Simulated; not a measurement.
# Hg4Zn4Br4S4, a composed functional: a self-consistent calculation at fixed positions

Program: an electronic-structure code (development build), plane waves with its own PAW datasets. The cell is a known structure type with other elements put in, at an estimated volume, with no exact symmetry. It was generated, and needn't be a real material.

## Input

Lengths are in Å, energies in eV and positions fractional. Keys for the starting density, mixing and convergence are left out.

```yaml
crystal:
  lattice:
    - [9.00600784, 0.02726442, -0.02546994]
    - [4.47519704, -9.08982942, -0.04277441]
    - [0.01304108, -0.01508044, -4.61330158]
  atoms:
    - { symbol: Hg, position: [0.731678, 0.999574, 0.474981] }
    - { symbol: Hg, position: [0.275815, 0.003505, 0.504302] }
    - { symbol: Hg, position: [0.867899, 0.293596, 0.505938] }
    - { symbol: Hg, position: [0.121457, 0.73301, 0.475472] }
    - { symbol: Zn, position: [0.605366, 0.283026, 0.050157] }
    - { symbol: Zn, position: [0.42456, 0.715664, 0.019031] }
    - { symbol: Zn, position: [0.882865, 0.706628, 0.967086] }
    - { symbol: Zn, position: [0.126655, 0.294212, 0.011757] }
    - { symbol: Br, position: [0.769163, 0.497862, 0.012273] }
    - { symbol: Br, position: [0.273789, 0.483721, 0.0026] }
    - { symbol: Br, position: [0.529638, 0.983261, 0.97697] }
    - { symbol: Br, position: [0.98714, 0.004478, 0.005285] }
    - { symbol: S, position: [0.598849, 0.243818, 0.464528] }
    - { symbol: S, position: [0.39293, 0.742133, 0.488408] }
    - { symbol: S, position: [0.860909, 0.752256, 0.502214] }
    - { symbol: S, position: [0.104437, 0.265635, 0.532164] }
kpoints:
  mp_grid: { grid: [3, 2, 4], shift: [0.0, 0.0, 0.5] }
magnetization:
  spin_polarized: false
scf:
  occupations: { method: fermi_dirac }
  lower_state_search: "off"
hamiltonian:
  pseudopotentials: { kind: paw }
  xc: { exchange: { pbe: 0.63, rpbe: 0.37 }, correlation: pbe }
basis:
  ecutwfc: 420
```

## Result

- Free energy: -83313.2595 eV per cell, -5207.0787 eV per atom (its zero depends on the PAW datasets)
- Energy extrapolated to zero smearing: -83313.1587 eV per cell
- Valence electrons: 180
- k-points at the start of the run: 12
- Spin: not polarised

Electrons near each atom are the smooth valence density's integral over a sphere (radii in Å: Hg 1.40, Zn 1.40, Br 1.40, S 1.32). The spheres may overlap, only waves up to 11 Å⁻¹ are summed, and the values aren't ionic charges.

| Atom | Electrons |
|---|---|
| Hg 1 | 18.85 |
| Hg 2 | 18.61 |
| Hg 3 | 18.89 |
| Hg 4 | 18.66 |
| Zn 5 | 11.50 |
| Zn 6 | 11.25 |
| Zn 7 | 11.28 |
| Zn 8 | 11.24 |
| Br 9 | 6.08 |
| Br 10 | 6.05 |
| Br 11 | 6.07 |
| Br 12 | 6.05 |
| S 13 | 5.72 |
| S 14 | 5.47 |
| S 15 | 5.70 |
| S 16 | 5.93 |

Long-wave Fourier components of the smooth valence density, as its integral over the cell times exp(-iG·r), in electrons:

| h k l | d, Å | Re | Im |
|---|---|---|---|
| 0 1 0 | 9.103 | 19.1 | 0.00 |
| 1 0 0 | 8.092 | 17.1 | 4.51 |
| 1 1 0 | 8.053 | 10.3 | -0.73 |
| 1 -1 0 | 5.047 | -27.8 | 0.33 |
| 1 2 0 | 5.019 | -27.4 | 4.26 |
| 0 0 1 | 4.613 | -21.6 | -7.17 |
| 0 2 0 | 4.552 | -30.3 | 6.27 |
| 2 1 0 | 4.503 | -35.1 | 1.24 |
| 0 1 1 | 4.126 | -34.7 | -0.67 |
| 0 1 -1 | 4.104 | -31.7 | 0.46 |
| 2 0 0 | 4.046 | -18.7 | 1.38 |
| 2 2 0 | 4.026 | -31.8 | 3.27 |
| 1 1 1 | 4.017 | -9.77 | -6.26 |
| 1 0 1 | 4.011 | -17.0 | 4.64 |

This state isn't known to be the ground state.
